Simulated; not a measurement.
# Co2La2Ge2, a composed functional: a self-consistent calculation at fixed positions

Program: an electronic-structure code (development build), plane waves with its own PAW datasets. The cell matches entry 1528194 of the Crystallography Open Database, at 0.993 times its volume per atom.

## Input

Lengths are in Å, energies in eV and positions fractional. Keys for the starting density, mixing and convergence are left out.

```yaml
crystal:
  lattice:
    - [4.183991, 0.0, 0.0]
    - [0.0, 4.183991, 0.0]
    - [0.0, 0.0, 7.011227]
  atoms:
    - { symbol: Co, position: [0.0, 0.0, 0.0] }
    - { symbol: Co, position: [0.5, 0.5, 0.0] }
    - { symbol: La, position: [0.0, 0.5, 0.33] }
    - { symbol: La, position: [0.5, 0.0, 0.67] }
    - { symbol: Ge, position: [0.0, 0.5, 0.83] }
    - { symbol: Ge, position: [0.5, 0.0, 0.17] }
kpoints:
  mp_grid: { grid: [3, 3, 2], shift: [0, 0, 0] }
magnetization:
  spin_polarized: false
scf:
  occupations: { method: fermi_dirac }
hamiltonian:
  pseudopotentials: { kind: paw }
  xc: { preset: r2scan0, exx: 0.377 }
basis:
  ecutwfc: 500
```

## Result

The hybrid ran on the mesh above. Its free energy and density were then corrected to a 4×4×3 mesh, by adding the change that an r2SCAN run showed between the two meshes.

- Free energy: -31388.5029 eV per cell, -5231.4171 eV per atom (its zero depends on the PAW datasets)
- Valence electrons: 84
- k-points at the start of the run: 6
- Spin: not polarised

Electrons near each atom are the smooth valence density's integral over a sphere (radii in Å: Co 1.39, La 1.40, Ge 1.40). The spheres may overlap, only waves up to 11 Å⁻¹ are summed, and the values aren't ionic charges.

| Atom | Electrons |
|---|---|
| Co 1 | 16.94 |
| Co 2 | 16.94 |
| La 3 | 8.21 |
| La 4 | 8.21 |
| Ge 5 | 13.28 |
| Ge 6 | 13.28 |

Long-wave Fourier components of the smooth valence density, as its integral over the cell times exp(-iG·r), in electrons:

| h k l | d, Å | Re | Im |
|---|---|---|---|
| 0 0 1 | 7.011 | 36.1 | 0.00 |
| 0 1 1 | 3.593 | 0.00 | -9.65 |
| 0 1 -1 | 3.593 | 0.00 | 9.65 |
| 1 0 1 | 3.593 | 0.00 | 9.65 |
| 1 0 -1 | 3.593 | 0.00 | -9.65 |
| 0 0 2 | 3.506 | 10.1 | 0.00 |
| 1 1 0 | 2.958 | -1.62 | 0.00 |
| 1 -1 0 | 2.958 | -1.62 | 0.00 |
| 1 1 1 | 2.726 | 18.5 | 0.00 |
| 1 1 -1 | 2.726 | 18.5 | 0.00 |
| 1 -1 1 | 2.726 | 18.5 | 0.00 |
| 1 -1 -1 | 2.726 | 18.5 | 0.00 |
| 0 1 2 | 2.687 | 0.00 | -20.6 |
| 0 1 -2 | 2.687 | 0.00 | 20.6 |

This state isn't known to be the ground state.
